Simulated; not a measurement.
# Sm4Cs3RbCd4Se12, a composed functional: a self-consistent calculation at fixed positions

Program: an electronic-structure code (development build), plane waves with its own PAW datasets. The cell is a crystal's, with a point defect. It was generated, and needn't be a real material.

## Input

Lengths are in Å, energies in eV and positions fractional. Keys for the starting density, mixing and convergence are left out.

```yaml
crystal:
  lattice:
    - [8.787066, 0.049006, 0.033503]
    - [2.151804, -8.055131, 0.049054]
    - [4.349893, 0.082254, -11.383061]
  atoms:
    - { symbol: Sm, position: [0.991263, 0.996321, 0.00356] }
    - { symbol: Sm, position: [0.494343, 0.992481, 0.010859] }
    - { symbol: Sm, position: [0.24485, 0.012228, 0.51014] }
    - { symbol: Sm, position: [0.769572, 0.006538, 0.500839] }
    - { symbol: Cs, position: [0.503399, 0.514983, 0.745839] }
    - { symbol: Cs, position: [0.992547, 0.528651, 0.752837] }
    - { symbol: Rb, position: [0.026956, 0.480773, 0.242965] }
    - { symbol: Cs, position: [0.499397, 0.48443, 0.256169] }
    - { symbol: Cd, position: [0.342343, 0.108069, 0.757881] }
    - { symbol: Cd, position: [0.859709, 0.074969, 0.752755] }
    - { symbol: Cd, position: [0.135377, 0.913249, 0.224766] }
    - { symbol: Cd, position: [0.653466, 0.906214, 0.240062] }
    - { symbol: Se, position: [0.206316, 0.241105, 0.948346] }
    - { symbol: Se, position: [0.715568, 0.248191, 0.947567] }
    - { symbol: Se, position: [0.066401, 0.758148, 0.432465] }
    - { symbol: Se, position: [0.568088, 0.757763, 0.455945] }
    - { symbol: Se, position: [0.277071, 0.752905, 0.042916] }
    - { symbol: Se, position: [0.778061, 0.762019, 0.058434] }
    - { symbol: Se, position: [0.406216, 0.244812, 0.548935] }
    - { symbol: Se, position: [0.914666, 0.254, 0.554138] }
    - { symbol: Se, position: [0.138352, 0.884189, 0.764522] }
    - { symbol: Se, position: [0.627243, 0.896798, 0.76827] }
    - { symbol: Se, position: [0.334645, 0.124611, 0.256387] }
    - { symbol: Se, position: [0.836552, 0.135423, 0.251373] }
kpoints:
  mp_grid: { grid: [3, 3, 2], shift: [0.5, 0.0, 0.0] }
magnetization:
  spin_polarized: false
scf:
  occupations: { method: fermi_dirac }
  lower_state_search: "off"
hamiltonian:
  pseudopotentials: { kind: paw }
  xc:
    exchange: { pbe: { weight: 1.0, kappa: 0.517, mu: 0.2044 } }
    correlation: pbe
basis:
  ecutwfc: 420
```

## Result

- Free energy: -151490.0881 eV per cell, -6312.0870 eV per atom (its zero depends on the PAW datasets)
- Energy extrapolated to zero smearing: -151488.3939 eV per cell
- Valence electrons: 372
- k-points at the start of the run: 10
- Spin: not polarised

Electrons near each atom are the smooth valence density's integral over a sphere (radii in Å: Sm 1.40, Cs 1.40, Rb 1.40, Cd 1.40, Se 1.40). The spheres may overlap, only waves up to 11 Å⁻¹ are summed, and the values aren't ionic charges.

| Atom | Electrons |
|---|---|
| Sm 1 | 13.63 |
| Sm 2 | 13.61 |
| Sm 3 | 13.59 |
| Sm 4 | 13.59 |
| Cs 5 | 6.67 |
| Cs 6 | 6.66 |
| Rb 7 | 7.42 |
| Cs 8 | 6.66 |
| Cd 9 | 18.83 |
| Cd 10 | 18.79 |
| Cd 11 | 18.81 |
| Cd 12 | 18.80 |
| Se 13 | 15.06 |
| Se 14 | 14.98 |
| Se 15 | 15.00 |
| Se 16 | 14.93 |
| Se 17 | 15.06 |
| Se 18 | 15.14 |
| Se 19 | 14.99 |
| Se 20 | 14.99 |
| Se 21 | 15.05 |
| Se 22 | 15.02 |
| Se 23 | 14.98 |
| Se 24 | 15.00 |

Long-wave Fourier components of the smooth valence density, as its integral over the cell times exp(-iG·r), in electrons:

| h k l | d, Å | Re | Im |
|---|---|---|---|
| 0 0 1 | 11.399 | 8.29 | -0.89 |
| 0 1 0 | 8.067 | 138 | -3.40 |
| 1 0 0 | 7.979 | 6.51 | -1.69 |
| 1 0 1 | 7.954 | 3.50 | -2.62 |
| 0 1 -1 | 6.617 | -26.8 | 4.75 |
| 0 1 1 | 6.553 | 40.8 | 8.54 |
| 1 1 0 | 6.510 | 0.36 | 1.41 |
| 1 1 1 | 6.466 | 5.09 | 0.82 |
| 0 0 2 | 5.700 | -9.78 | -0.89 |
| 1 0 -1 | 5.679 | -1.73 | 1.07 |
| 1 0 2 | 5.652 | -2.04 | -1.30 |
| 1 -1 1 | 5.101 | -2.22 | 1.23 |
| 1 -1 0 | 5.093 | 7.52 | 1.41 |
| 1 1 -1 | 5.085 | -1.54 | -0.19 |

This state isn't known to be the ground state.
